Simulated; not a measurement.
# S5In2Zn2, PBE: a self-consistent calculation at fixed positions

Program: an electronic-structure code (development build), plane waves with its own PAW datasets. The cell is strained, with displaced atoms. It was generated, and needn't be a real material.

## Input

Lengths are in Å, energies in eV and positions fractional. Keys for the starting density, mixing and convergence are left out.

```yaml
crystal:
  lattice:
    - [3.814167, -0.021247, 0.008915]
    - [-1.925484, 3.275325, -0.010099]
    - [-1.877504, 1.072761, 15.002954]
  atoms:
    - { symbol: S, position: [0.638236, 0.407422, 0.82373] }
    - { symbol: S, position: [0.468851, 0.513624, 0.41329] }
    - { symbol: S, position: [0.796422, 0.285886, 0.237612] }
    - { symbol: S, position: [0.02991, 0.942864, 0.016332] }
    - { symbol: S, position: [0.908454, 0.119303, 0.602372] }
    - { symbol: In, position: [0.103636, 0.941729, 0.306321] }
    - { symbol: In, position: [0.921565, 0.093813, 0.758895] }
    - { symbol: Zn, position: [0.612185, 0.314521, 0.06631] }
    - { symbol: Zn, position: [0.534806, 0.516525, 0.567249] }
kpoints:
  mp_grid: { grid: [6, 6, 2], shift: [0.5, 0.0, 0.5] }
magnetization:
  spin_polarized: false
scf:
  occupations: { method: fermi_dirac, width: 0.0106 }
  lower_state_search: "off"
hamiltonian:
  pseudopotentials: { kind: paw }
  xc: pbe
basis:
  ecutwfc: 420
```

## Result

- Free energy: -22347.0989 eV per cell, -2483.0110 eV per atom (its zero depends on the PAW datasets)
- Energy extrapolated to zero smearing: -22347.0989 eV per cell
- Valence electrons: 80
- k-points at the start of the run: 36
- Spin: not polarised

Electrons near each atom are the smooth valence density's integral over a sphere (radii in Å: S 1.32, In 1.40, Zn 1.40). The spheres may overlap, only waves up to 11 Å⁻¹ are summed, and the values aren't ionic charges.

| Atom | Electrons |
|---|---|
| S 1 | 5.46 |
| S 2 | 5.38 |
| S 3 | 5.56 |
| S 4 | 5.55 |
| S 5 | 5.69 |
| In 6 | 11.64 |
| In 7 | 11.77 |
| Zn 8 | 11.63 |
| Zn 9 | 11.80 |

Long-wave Fourier components of the smooth valence density, as its integral over the cell times exp(-iG·r), in electrons:

| h k l | d, Å | Re | Im |
|---|---|---|---|
| 0 0 1 | 15.009 | -4.38 | 0.01 |
| 0 0 2 | 7.505 | -4.54 | -5.69 |
| 0 0 3 | 5.003 | 8.32 | -3.35 |
| 0 0 4 | 3.752 | 8.72 | -31.8 |
| 1 -1 -1 | 3.299 | 2.95 | -16.6 |
| 1 -1 0 | 3.277 | 17.8 | -9.78 |
| 1 0 0 | 3.269 | -0.16 | 12.2 |
| 0 1 0 | 3.257 | 0.92 | -14.1 |
| 1 0 -1 | 3.242 | 10.0 | 4.76 |
| 0 1 1 | 3.229 | 8.61 | -9.38 |
| 1 -1 -2 | 3.170 | 2.99 | -7.32 |
| 1 0 1 | 3.149 | -4.69 | 5.42 |
| 0 1 -1 | 3.138 | 1.49 | -6.22 |
| 1 -1 1 | 3.112 | -26.4 | -3.14 |

This state isn't known to be the ground state.
